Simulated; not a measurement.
# Ni4Dy4Sn4, LDA: a self-consistent calculation at fixed positions

Program: an electronic-structure code (development build), plane waves with its own PAW datasets. The cell is strained, with displaced atoms. It was generated, and needn't be a real material.

## Input

Lengths are in Å, energies in eV and positions fractional. Keys for the starting density, mixing and convergence are left out.

```yaml
crystal:
  lattice:
    - [7.098993, -0.109009, 0.014774]
    - [-0.068213, 4.339292, -0.061142]
    - [0.015893, -0.105104, 7.579041]
  atoms:
    - { symbol: Ni, position: [0.161401, 0.263773, 0.072494] }
    - { symbol: Ni, position: [0.280706, 0.781972, 0.583563] }
    - { symbol: Ni, position: [0.679172, 0.255149, 0.442109] }
    - { symbol: Ni, position: [0.818167, 0.743778, 0.898858] }
    - { symbol: Dy, position: [0.994878, 0.196054, 0.691365] }
    - { symbol: Dy, position: [0.513589, 0.748137, 0.216063] }
    - { symbol: Dy, position: [0.496078, 0.261055, 0.846738] }
    - { symbol: Dy, position: [0.963489, 0.736476, 0.340647] }
    - { symbol: Sn, position: [0.331447, 0.277725, 0.412029] }
    - { symbol: Sn, position: [0.24248, 0.766501, 0.911904] }
    - { symbol: Sn, position: [0.843484, 0.299109, 0.130731] }
    - { symbol: Sn, position: [0.648395, 0.762653, 0.586233] }
kpoints:
  mp_grid: { grid: [3, 4, 3], shift: [0.5, 0.0, 0.5] }
magnetization:
  spin_polarized: false
scf:
  occupations: { method: fermi_dirac, width: 0.0204 }
  lower_state_search: "off"
hamiltonian:
  pseudopotentials: { kind: paw }
  xc: lda
basis:
  ecutwfc: 420
```

## Result

- Free energy: -88164.6201 eV per cell, -7347.0517 eV per atom (its zero depends on the PAW datasets)
- Energy extrapolated to zero smearing: -88164.4612 eV per cell
- Valence electrons: 208
- k-points at the start of the run: 19
- Spin: not polarised

Electrons near each atom are the smooth valence density's integral over a sphere (radii in Å: Ni 1.38, Dy 1.40, Sn 1.40). The spheres may overlap, only waves up to 11 Å⁻¹ are summed, and the values aren't ionic charges.

| Atom | Electrons |
|---|---|
| Ni 1 | 17.82 |
| Ni 2 | 17.83 |
| Ni 3 | 17.99 |
| Ni 4 | 17.50 |
| Dy 5 | 17.96 |
| Dy 6 | 18.07 |
| Dy 7 | 18.02 |
| Dy 8 | 18.12 |
| Sn 9 | 12.55 |
| Sn 10 | 12.62 |
| Sn 11 | 12.68 |
| Sn 12 | 12.66 |

Long-wave Fourier components of the smooth valence density, as its integral over the cell times exp(-iG·r), in electrons:

| h k l | d, Å | Re | Im |
|---|---|---|---|
| 0 0 1 | 7.577 | -6.03 | 1.18 |
| 1 0 0 | 7.096 | -0.99 | 2.53 |
| 1 0 1 | 5.189 | 15.8 | -4.57 |
| 1 0 -1 | 5.170 | 4.10 | -5.89 |
| 0 1 0 | 4.337 | 0.14 | 1.21 |
| 0 1 -1 | 3.810 | -7.16 | -17.4 |
| 0 0 2 | 3.788 | 9.49 | 9.75 |
| 1 -1 0 | 3.752 | 3.92 | -0.91 |
| 0 1 1 | 3.719 | -4.64 | 4.40 |
| 1 1 0 | 3.650 | 0.67 | -7.60 |
| 2 0 0 | 3.548 | -4.75 | 4.30 |
| 1 -1 1 | 3.398 | 21.2 | 7.14 |
| 1 0 2 | 3.347 | -18.6 | -18.4 |
| 1 0 -2 | 3.337 | 13.2 | 1.94 |

This state isn't known to be the ground state.
